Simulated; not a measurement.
# LiCaY, r2SCAN: a self-consistent calculation at fixed positions

Program: an electronic-structure code (development build), plane waves with its own PAW datasets. The cell is a known structure type with other elements put in, at an estimated volume. It was generated, and needn't be a real material.

## Input

Lengths are in Å, energies in eV and positions fractional. Keys for the starting density, mixing and convergence are left out.

```yaml
crystal:
  lattice:
    - [0.0, 5.291292, 0.0]
    - [5.291292, 0.0, 0.0]
    - [2.645646, 2.645646, -5.569436]
  atoms:
    - { symbol: Li, position: [0.0, 0.0, 0.0] }
    - { symbol: Ca, position: [0.25, 0.75, 0.5] }
    - { symbol: "Y", position: [0.5, 0.5, 0.0] }
kpoints:
  mp_grid: { grid: [4, 4, 3], shift: [0.5, 0.5, 0.5] }
magnetization:
  spin_polarized: false
scf:
  occupations: { method: fermi_dirac, width: 0.1382 }
  lower_state_search: "off"
hamiltonian:
  pseudopotentials: { kind: paw }
  xc: r2scan
basis:
  ecutwfc: 500
```

## Result

- Free energy: -5884.1872 eV per cell, -1961.3957 eV per atom (its zero depends on the PAW datasets)
- Energy extrapolated to zero smearing: -5884.0398 eV per cell
- Valence electrons: 24
- k-points at the start of the run: 16
- Spin: not polarised

Electrons near each atom are the smooth valence density's integral over a sphere (radii in Å: Li 1.40, Ca 1.40, Y 1.40). The spheres may overlap, only waves up to 11 Å⁻¹ are summed, and the values aren't ionic charges.

| Atom | Electrons |
|---|---|
| Li 1 | 2.35 |
| Ca 2 | 8.25 |
| Y 3 | 8.61 |

Long-wave Fourier components of the smooth valence density, as its integral over the cell times exp(-iG·r), in electrons:

| h k l | d, Å | Re | Im |
|---|---|---|---|
| 0 0 1 | 5.569 | 2.83 | 0.00 |
| 0 1 0 | 4.779 | -5.28 | 7.35 |
| 0 1 1 | 4.779 | -5.29 | -7.35 |
| 1 0 0 | 4.779 | -5.28 | -7.35 |
| 1 0 1 | 4.779 | -5.29 | 7.35 |
| 1 1 1 | 3.741 | 1.74 | 0.00 |
| 1 -1 0 | 3.741 | 1.74 | 0.00 |
| 1 1 0 | 3.106 | 12.8 | 0.00 |
| 1 1 2 | 3.106 | 12.8 | 0.00 |
| 1 -1 1 | 3.106 | 12.8 | 0.00 |
| 1 -1 -1 | 3.106 | 12.8 | 0.00 |
| 0 1 2 | 3.039 | -3.44 | 5.43 |
| 0 1 -1 | 3.039 | -3.44 | -5.42 |
| 1 0 2 | 3.039 | -3.44 | -5.43 |

This state isn't known to be the ground state.
